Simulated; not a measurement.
# PdSiCu2S4, r2SCAN0: a self-consistent calculation at fixed positions

Program: an electronic-structure code (development build), plane waves with its own PAW datasets. The cell is a known structure type with other elements put in, then strained and with its atoms displaced. It was generated, and needn't be a real material.

## Input

Lengths are in Å, energies in eV and positions fractional. Keys for the starting density, mixing and convergence are left out.

```yaml
crystal:
  lattice:
    - [0.024871, 5.464531, 0.133394]
    - [5.355957, 0.024871, 0.136065]
    - [2.557099, 2.614003, -5.102924]
  atoms:
    - { symbol: Pd, position: [0.002038, 0.992426, 0.998327] }
    - { symbol: Si, position: [0.496204, 0.497265, 0.006435] }
    - { symbol: Cu, position: [0.747376, 0.259723, 0.498061] }
    - { symbol: Cu, position: [0.250618, 0.748505, 0.501332] }
    - { symbol: S, position: [0.392891, 0.393532, 0.749205] }
    - { symbol: S, position: [0.609705, 0.151664, 0.24084] }
    - { symbol: S, position: [0.848822, 0.847092, 0.751955] }
    - { symbol: S, position: [0.155675, 0.608294, 0.247015] }
kpoints:
  mp_grid: { grid: [2, 2, 2], shift: [0, 0, 0] }
magnetization:
  spin_polarized: false
scf:
  occupations: { method: fermi_dirac, width: 0.0331 }
hamiltonian:
  pseudopotentials: { kind: paw }
  xc: r2scan0
basis:
  ecutwfc: 500
```

## Result

The hybrid ran on the mesh above. Its free energy and density were then corrected to a 4×4×4 mesh, by adding the change that an r2SCAN run showed between the two meshes.

- Free energy: -24507.2745 eV per cell, -3063.4093 eV per atom (its zero depends on the PAW datasets)
- Valence electrons: 84
- k-points at the start of the run: 8
- Spin: not polarised

Electrons near each atom are the smooth valence density's integral over a sphere (radii in Å: Pd 1.40, Si 1.40, Cu 1.40, S 1.32). The spheres may overlap, only waves up to 11 Å⁻¹ are summed, and the values aren't ionic charges.

| Atom | Electrons |
|---|---|
| Pd 1 | 17.25 |
| Si 2 | 3.90 |
| Cu 3 | 18.65 |
| Cu 4 | 18.71 |
| S 5 | 5.53 |
| S 6 | 5.51 |
| S 7 | 5.44 |
| S 8 | 5.57 |

Long-wave Fourier components of the smooth valence density, as its integral over the cell times exp(-iG·r), in electrons:

| h k l | d, Å | Re | Im |
|---|---|---|---|
| 0 0 1 | 5.228 | -16.2 | 0.01 |
| 1 0 0 | 4.940 | 10.5 | -0.29 |
| 0 1 0 | 4.864 | 9.64 | 0.74 |
| 1 0 1 | 4.745 | 11.6 | 0.20 |
| 0 1 1 | 4.668 | 12.0 | 0.74 |
| 1 1 1 | 3.835 | -16.6 | 0.59 |
| 1 -1 0 | 3.808 | -16.6 | -1.72 |
| 1 1 0 | 3.202 | 43.5 | 11.3 |
| 1 -1 1 | 3.080 | 42.3 | 11.0 |
| 1 -1 -1 | 3.075 | 42.1 | -10.6 |
| 1 0 -1 | 3.005 | 11.6 | -0.25 |
| 1 1 2 | 2.993 | 42.0 | -10.0 |
| 0 1 -1 | 2.990 | 13.0 | 0.33 |
| 1 0 2 | 2.874 | 10.6 | 0.42 |

This state isn't known to be the ground state.
